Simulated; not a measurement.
# Co4Ta2, PBEsol: a self-consistent calculation at fixed positions

Program: an electronic-structure code (development build), plane waves with its own PAW datasets. The cell is strained, with displaced atoms. It was generated, and needn't be a real material.

## Input

Lengths are in Å, energies in eV and positions fractional. Keys for the starting density, mixing and convergence are left out.

```yaml
crystal:
  lattice:
    - [0.038889, 3.292672, 3.409674]
    - [3.437444, -0.057826, 3.50639]
    - [3.410938, 3.362881, -0.03132]
  atoms:
    - { symbol: Co, position: [0.603016, 0.644068, 0.669993] }
    - { symbol: Co, position: [0.143634, 0.63863, 0.559566] }
    - { symbol: Co, position: [0.620764, 0.61722, 0.172786] }
    - { symbol: Co, position: [0.660068, 0.116977, 0.671823] }
    - { symbol: Ta, position: [0.954687, 0.968131, 0.04354] }
    - { symbol: Ta, position: [0.291225, 0.203054, 0.263633] }
kpoints:
  mp_grid: { grid: [5, 5, 5], shift: [0.5, 0.5, 0.0] }
magnetization:
  spin_polarized: false
scf:
  occupations: { method: fermi_dirac }
  lower_state_search: "off"
hamiltonian:
  pseudopotentials: { kind: paw }
  xc: pbesol
basis:
  ecutwfc: 420
```

## Result

- Free energy: -39985.0733 eV per cell, -6664.1789 eV per atom (its zero depends on the PAW datasets)
- Energy extrapolated to zero smearing: -39984.9316 eV per cell
- Valence electrons: 94
- k-points at the start of the run: 63
- Spin: not polarised

Electrons near each atom are the smooth valence density's integral over a sphere (radii in Å: Co 1.39, Ta 1.40). The spheres may overlap, only waves up to 11 Å⁻¹ are summed, and the values aren't ionic charges.

| Atom | Electrons |
|---|---|
| Co 1 | 17.14 |
| Co 2 | 17.28 |
| Co 3 | 17.32 |
| Co 4 | 17.21 |
| Ta 5 | 11.39 |
| Ta 6 | 11.29 |

Long-wave Fourier components of the smooth valence density, as its integral over the cell times exp(-iG·r), in electrons:

| h k l | d, Å | Re | Im |
|---|---|---|---|
| 0 1 0 | 4.007 | -6.91 | 15.6 |
| 0 0 1 | 3.967 | -12.6 | 6.68 |
| 1 1 1 | 3.918 | -12.1 | -6.45 |
| 1 0 0 | 3.860 | -14.4 | 13.3 |
| 1 1 0 | 3.471 | 5.38 | 2.92 |
| 0 1 1 | 3.404 | 5.78 | -1.18 |
| 1 0 1 | 3.355 | -8.32 | 3.42 |
| 0 1 -1 | 2.459 | 8.84 | -7.04 |
| 1 2 1 | 2.454 | 10.9 | 11.4 |
| 1 0 -1 | 2.408 | 9.80 | 9.10 |
| 1 1 2 | 2.395 | 7.47 | 9.11 |
| 1 -1 0 | 2.385 | 8.65 | 3.76 |
| 2 1 1 | 2.368 | 5.90 | -7.89 |
| 1 2 0 | 2.116 | 14.7 | 21.7 |

This state isn't known to be the ground state.
